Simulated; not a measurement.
# F2Ba2O2Pd, a composed functional: a self-consistent calculation at fixed positions

Program: an electronic-structure code (development build), plane waves with its own PAW datasets. The cell is a slab in vacuum. It was generated, and needn't be a real material.

## Input

Lengths are in Å, energies in eV and positions fractional. Keys for the starting density, mixing and convergence are left out.

```yaml
crystal:
  lattice:
    - [7.469496, 0.0, 0.0]
    - [1.225187, 4.007851, 0.0]
    - [0.0, 0.0, 20.01604999]
  atoms:
    - { symbol: F, position: [0.52675, 0.734273, 0.42465921] }
    - { symbol: F, position: [0.596618, 0.184252, 0.52553426] }
    - { symbol: Ba, position: [0.299328, 0.347941, 0.44956039] }
    - { symbol: Ba, position: [0.810566, 0.569853, 0.50143199] }
    - { symbol: O, position: [0.13387, 0.422272, 0.57257554] }
    - { symbol: O, position: [0.056564, 0.965479, 0.48042943] }
    - { symbol: Pd, position: [0.123315, 0.919844, 0.57534079] }
kpoints:
  mp_grid: { grid: [3, 5, 1], shift: [0.5, 0.5, 0.0] }
magnetization:
  spin_polarized: false
scf:
  occupations: { method: fermi_dirac }
  lower_state_search: "off"
hamiltonian:
  pseudopotentials: { kind: paw }
  xc: { exchange: r2scan, correlation: pbe }
efield:
  axis: 3
  dipole_correction: true
  amplitude: 0.175
basis:
  ecutwfc: 500
```

## Result

- Free energy: -21675.1158 eV per cell, -3096.4451 eV per atom (its zero depends on the PAW datasets)
- Energy extrapolated to zero smearing: -21675.0886 eV per cell
- Valence electrons: 64
- k-points at the start of the run: 8
- Spin: not polarised

Electrons near each atom are the smooth valence density's integral over a sphere (radii in Å: F 0.96, Ba 1.40, O 0.95, Pd 1.40). The spheres may overlap, only waves up to 11 Å⁻¹ are summed, and the values aren't ionic charges.

| Atom | Electrons |
|---|---|
| F 1 | 6.74 |
| F 2 | 6.74 |
| Ba 3 | 7.36 |
| Ba 4 | 7.39 |
| O 5 | 5.61 |
| O 6 | 5.65 |
| Pd 7 | 17.26 |

Long-wave Fourier components of the smooth valence density, as the integral over the cell of the density times exp(-iG·r), in electrons:

| h k l | d, Å | Re | Im |
|---|---|---|---|
| 0 0 1 | 20.016 | -59.2 | 5.08 |
| 0 0 2 | 10.008 | 46.2 | -8.73 |
| 1 0 0 | 7.143 | 9.18 | -13.0 |
| 1 0 1 | 6.728 | -3.84 | 20.3 |
| 1 0 -1 | 6.728 | -12.8 | 1.68 |
| 0 0 3 | 6.672 | -28.5 | 10.0 |
| 1 0 2 | 5.814 | -1.51 | -21.5 |
| 1 0 -2 | 5.814 | 13.4 | 10.3 |
| 0 0 4 | 5.004 | 10.5 | -8.81 |
| 1 0 3 | 4.876 | 5.18 | 16.3 |
| 1 0 -3 | 4.876 | -10.9 | -19.4 |
| 1 0 4 | 4.098 | -6.13 | -6.49 |
| 1 0 -4 | 4.098 | 5.84 | 23.4 |
| 1 1 0 | 4.035 | 7.37 | -2.05 |

This state isn't known to be the ground state.
